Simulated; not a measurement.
# Mn2O8Li6, a composed functional: a self-consistent calculation at fixed positions

Program: an electronic-structure code (development build), plane waves with its own PAW datasets. The cell is a known structure type with other elements put in, at an estimated volume. It was generated, and needn't be a real material.

## Input

Lengths are in Å, energies in eV and positions fractional. Keys for the starting density, mixing and convergence are left out.

```yaml
crystal:
  lattice:
    - [5.1638135, 0.0, 0.0]
    - [0.0, 5.92083538, 0.0]
    - [-1.769546, 0.0, 4.85150024]
  atoms:
    - { symbol: Mn, position: [0.25, 0.8645, 0.0] }
    - { symbol: Mn, position: [0.75, 0.1355, 0.0] }
    - { symbol: O, position: [0.012, 0.6292, 0.749] }
    - { symbol: O, position: [0.488, 0.6292, 0.251] }
    - { symbol: O, position: [0.988, 0.3708, 0.251] }
    - { symbol: O, position: [0.512, 0.3708, 0.749] }
    - { symbol: O, position: [0.498, 0.1156, 0.227] }
    - { symbol: O, position: [0.002, 0.1156, 0.773] }
    - { symbol: O, position: [0.502, 0.8844, 0.773] }
    - { symbol: O, position: [0.998, 0.8844, 0.227] }
    - { symbol: Li, position: [0.75, 0.579, 0.0] }
    - { symbol: Li, position: [0.25, 0.421, 0.0] }
    - { symbol: Li, position: [0.75, 0.816, 0.5] }
    - { symbol: Li, position: [0.25, 0.184, 0.5] }
    - { symbol: Li, position: [0.75, 0.454, 0.5] }
    - { symbol: Li, position: [0.25, 0.546, 0.5] }
kpoints:
  mp_grid: { grid: [4, 3, 4], shift: [0.0, 0.5, 0.0] }
magnetization:
  spin_polarized: false
scf:
  occupations: { method: fermi_dirac }
  lower_state_search: "off"
hamiltonian:
  pseudopotentials: { kind: paw }
  xc: { exchange: pbe, correlation: lda }
basis:
  ecutwfc: 420
```

## Result

- Free energy: -13703.7944 eV per cell, -856.4872 eV per atom (its zero depends on the PAW datasets)
- Energy extrapolated to zero smearing: -13703.5350 eV per cell
- Valence electrons: 96
- k-points at the start of the run: 20
- Spin: not polarised

Electrons near each atom are the smooth valence density's integral over a sphere (radii in Å: Mn 1.40, O 0.95, Li 1.40). The spheres may overlap, only waves up to 11 Å⁻¹ are summed, and the values aren't ionic charges.

| Atom | Electrons |
|---|---|
| Mn 1 | 14.82 |
| Mn 2 | 14.82 |
| O 3 | 5.67 |
| O 4 | 5.67 |
| O 5 | 5.67 |
| O 6 | 5.67 |
| O 7 | 5.56 |
| O 8 | 5.56 |
| O 9 | 5.56 |
| O 10 | 5.56 |
| Li 11 | 3.64 |
| Li 12 | 3.64 |
| Li 13 | 3.60 |
| Li 14 | 3.60 |
| Li 15 | 3.86 |
| Li 16 | 3.86 |

Long-wave Fourier components of the smooth valence density, as its integral over the cell times exp(-iG·r), in electrons:

| h k l | d, Å | Re | Im |
|---|---|---|---|
| 0 1 0 | 5.921 | 11.4 | 0.00 |
| 0 0 1 | 4.851 | 23.4 | 0.00 |
| 0 1 1 | 3.753 | 15.9 | 0.00 |
| 0 1 -1 | 3.753 | 15.9 | 0.00 |
| 1 1 0 | 3.752 | 13.5 | 0.00 |
| 1 -1 0 | 3.752 | -13.5 | 0.00 |
| 1 1 -1 | 3.442 | 18.6 | 0.00 |
| 1 -1 -1 | 3.442 | -18.6 | 0.00 |
| 0 2 0 | 2.960 | 1.17 | 0.00 |
| 1 1 1 | 2.648 | 13.4 | 0.00 |
| 1 -1 1 | 2.648 | -13.4 | 0.00 |
| 2 0 -1 | 2.546 | -15.5 | 0.00 |
| 0 2 1 | 2.527 | -0.75 | 0.00 |
| 0 2 -1 | 2.527 | -0.75 | 0.00 |

This state isn't known to be the ground state.
